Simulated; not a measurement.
# InB2, a composed functional: a self-consistent calculation at fixed positions

Program: an electronic-structure code (development build), plane waves with its own PAW datasets. The cell is a known structure type with other elements put in, at an estimated volume. It was generated, and needn't be a real material.

## Input

Lengths are in Å, energies in eV and positions fractional. Keys for the starting density, mixing and convergence are left out.

```yaml
crystal:
  lattice:
    - [0.0, 2.942083, 2.942083]
    - [2.942083, 0.0, 2.942083]
    - [2.942083, 2.942083, 0.0]
  atoms:
    - { symbol: In, position: [0.0, 0.0, 0.0] }
    - { symbol: B, position: [0.25, 0.25, 0.25] }
    - { symbol: B, position: [0.75, 0.75, 0.75] }
kpoints:
  mp_grid: { grid: [5, 5, 5], shift: [0.0, 0.0, 0.0] }
magnetization:
  spin_polarized: false
scf:
  occupations: { method: fermi_dirac }
  lower_state_search: "off"
hamiltonian:
  pseudopotentials: { kind: paw }
  xc: { exchange: r2scan, correlation: pbesol }
basis:
  ecutwfc: 500
```

## Result

- Free energy: -5929.4360 eV per cell, -1976.4787 eV per atom (its zero depends on the PAW datasets)
- Energy extrapolated to zero smearing: -5929.4062 eV per cell
- Valence electrons: 19
- k-points at the start of the run: 10
- Spin: not polarised

Electrons near each atom are the smooth valence density's integral over a sphere (radii in Å: In 1.40, B 1.15). The spheres may overlap, only waves up to 11 Å⁻¹ are summed, and the values aren't ionic charges.

| Atom | Electrons |
|---|---|
| In 1 | 11.53 |
| B 2 | 2.23 |
| B 3 | 2.23 |

Long-wave Fourier components of the smooth valence density, as its integral over the cell times exp(-iG·r), in electrons:

| h k l | d, Å | Re | Im |
|---|---|---|---|
| 0 1 0 | 3.397 | 8.32 | 0.00 |
| 1 0 0 | 3.397 | 8.32 | 0.00 |
| 1 1 1 | 3.397 | 8.32 | 0.00 |
| 0 0 1 | 3.397 | 8.32 | 0.00 |
| 0 1 1 | 2.942 | 5.00 | 0.00 |
| 1 0 1 | 2.942 | 5.00 | 0.00 |
| 1 1 0 | 2.942 | 5.00 | 0.00 |
| 1 1 2 | 2.080 | 5.93 | 0.00 |
| 1 2 1 | 2.080 | 5.93 | 0.00 |
| 1 -1 0 | 2.080 | 5.93 | 0.00 |
| 2 1 1 | 2.080 | 5.93 | 0.00 |
| 0 1 -1 | 2.080 | 5.93 | 0.00 |
| 1 0 -1 | 2.080 | 5.93 | 0.00 |
| 2 2 1 | 1.774 | 3.92 | 0.00 |

This state isn't known to be the ground state.
